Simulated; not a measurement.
# Si2Ba, r2SCAN: a self-consistent calculation at fixed positions

Program: an electronic-structure code (development build), plane waves with its own PAW datasets. The cell matches entry 1529990 of the Crystallography Open Database, at 1.019 times its volume per atom.

## Input

Lengths are in Å, energies in eV and positions fractional. Keys for the starting density, mixing and convergence are left out.

```yaml
crystal:
  lattice:
    - [2.208798, 3.825748, 0.0]
    - [-2.208798, 3.825748, 0.0]
    - [0.0, 0.0, 4.860361]
  atoms:
    - { symbol: Si, position: [0.3333, 0.3334, 0.5] }
    - { symbol: Si, position: [0.6666, 0.6667, 0.5] }
    - { symbol: Ba, position: [0.0, 0.0, 0.0] }
kpoints:
  mp_grid: { grid: [5, 5, 4], shift: [0.0, 0.0, 0.5] }
magnetization:
  spin_polarized: false
scf:
  occupations: { method: fermi_dirac }
  lower_state_search: "off"
hamiltonian:
  pseudopotentials: { kind: paw }
  xc: r2scan
basis:
  ecutwfc: 500
```

## Result

- Free energy: -7243.6752 eV per cell, -2414.5584 eV per atom (its zero depends on the PAW datasets)
- Energy extrapolated to zero smearing: -7243.6525 eV per cell
- Valence electrons: 18
- k-points at the start of the run: 18
- Spin: not polarised

Electrons near each atom are the smooth valence density's integral over a sphere (radii in Å: Si 1.40, Ba 1.40). The spheres may overlap, only waves up to 11 Å⁻¹ are summed, and the values aren't ionic charges.

| Atom | Electrons |
|---|---|
| Si 1 | 3.17 |
| Si 2 | 3.17 |
| Ba 3 | 7.38 |

Long-wave Fourier components of the smooth valence density, as the integral over the cell of the density times exp(-iG·r), in electrons:

| h k l | d, Å | Re | Im |
|---|---|---|---|
| 0 0 1 | 4.860 | 1.35 | 0.00 |
| 0 1 0 | 3.826 | 3.05 | 0.00 |
| 1 0 0 | 3.826 | 3.05 | 0.00 |
| 1 1 0 | 3.826 | 3.05 | 0.00 |
| 0 1 1 | 3.006 | 4.46 | 0.00 |
| 0 1 -1 | 3.006 | 4.46 | 0.00 |
| 1 0 1 | 3.006 | 4.46 | 0.00 |
| 1 0 -1 | 3.006 | 4.46 | 0.00 |
| 1 1 1 | 3.006 | 4.46 | 0.00 |
| 1 1 -1 | 3.006 | 4.46 | 0.00 |
| 0 0 2 | 2.430 | 2.66 | 0.00 |
| 1 -1 0 | 2.209 | 1.89 | 0.00 |
| 1 2 0 | 2.209 | 1.89 | 0.00 |
| 2 1 0 | 2.209 | 1.89 | 0.00 |

This state isn't known to be the ground state.
